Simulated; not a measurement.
# O8Na4S4, a composed functional: a self-consistent calculation at fixed positions

Program: an electronic-structure code (development build), plane waves with its own PAW datasets. The cell is a slab in vacuum. It was generated, and needn't be a real material.

## Input

Lengths are in Å, energies in eV and positions fractional. Keys for the starting density, mixing and convergence are left out.

```yaml
crystal:
  lattice:
    - [6.357075, 0.0, 0.0]
    - [0.243519, -6.41753, 0.0]
    - [0.0, 0.0, 21.59263383]
  atoms:
    - { symbol: O, position: [0.177124, 0.100425, 0.39365277] }
    - { symbol: O, position: [0.18707, 0.031185, 0.5410902] }
    - { symbol: O, position: [0.798402, 0.787205, 0.41135588] }
    - { symbol: O, position: [0.801986, 0.360426, 0.52032164] }
    - { symbol: Na, position: [0.839546, 0.584796, 0.60634724] }
    - { symbol: Na, position: [0.840728, 0.068467, 0.58141084] }
    - { symbol: Na, position: [0.156461, 0.803918, 0.46171816] }
    - { symbol: Na, position: [0.144393, 0.335002, 0.47613451] }
    - { symbol: O, position: [0.216791, 0.598946, 0.53732841] }
    - { symbol: O, position: [0.234509, 0.548501, 0.39565922] }
    - { symbol: O, position: [0.766685, 0.788283, 0.52444266] }
    - { symbol: O, position: [0.751397, 0.351077, 0.41406634] }
    - { symbol: S, position: [0.336151, 0.641447, 0.59836568] }
    - { symbol: S, position: [0.325071, 0.012562, 0.58798438] }
    - { symbol: S, position: [0.636727, 0.740582, 0.46463378] }
    - { symbol: S, position: [0.658143, 0.379582, 0.47177172] }
kpoints:
  mp_grid: { grid: [3, 3, 1], shift: [0.5, 0.5, 0.0] }
magnetization:
  spin_polarized: false
scf:
  occupations: { method: gaussian, width: 0.1074 }
  lower_state_search: "off"
hamiltonian:
  pseudopotentials: { kind: paw }
  xc: { exchange: { slater: 0.65, pbe: 0.35 }, correlation: lda }
efield:
  axis: 3
  dipole_correction: true
  amplitude: 0.114
basis:
  ecutwfc: 420
```

## Result

- Free energy: -13941.4933 eV per cell, -871.3433 eV per atom (its zero depends on the PAW datasets)
- Energy extrapolated to zero smearing: -13941.4328 eV per cell
- Valence electrons: 108
- k-points at the start of the run: 5
- Spin: not polarised

Electrons near each atom are the smooth valence density's integral over a sphere (radii in Å: O 0.95, Na 1.40, S 1.32). The spheres may overlap, only waves up to 11 Å⁻¹ are summed, and the values aren't ionic charges.

| Atom | Electrons |
|---|---|
| O 1 | 5.18 |
| O 2 | 6.13 |
| O 3 | 5.64 |
| O 4 | 6.07 |
| Na 5 | 8.27 |
| Na 6 | 8.32 |
| Na 7 | 8.55 |
| Na 8 | 8.47 |
| O 9 | 5.81 |
| O 10 | 5.21 |
| O 11 | 5.82 |
| O 12 | 5.94 |
| S 13 | 6.03 |
| S 14 | 7.08 |
| S 15 | 6.75 |
| S 16 | 8.56 |

Long-wave Fourier components of the smooth valence density, as its integral over the cell times exp(-iG·r), in electrons:

| h k l | d, Å | Re | Im |
|---|---|---|---|
| 0 0 1 | 21.593 | -96.6 | 1.25 |
| 0 0 2 | 10.796 | 66.8 | -1.87 |
| 0 0 3 | 7.197 | -30.3 | 1.70 |
| 0 1 0 | 6.418 | -7.27 | 9.09 |
| 1 0 0 | 6.353 | 18.2 | -0.32 |
| 0 1 1 | 6.152 | 3.47 | -5.52 |
| 0 1 -1 | 6.152 | 9.34 | -10.1 |
| 1 0 1 | 6.094 | -20.0 | -0.21 |
| 1 0 -1 | 6.094 | -13.0 | 0.33 |
| 0 1 2 | 5.516 | -0.22 | -0.23 |
| 0 1 -2 | 5.516 | -8.48 | 9.18 |
| 1 0 2 | 5.475 | 17.2 | 0.37 |
| 1 0 -2 | 5.475 | 6.42 | 0.06 |
| 0 0 4 | 5.398 | -0.45 | -1.08 |

This state isn't known to be the ground state.
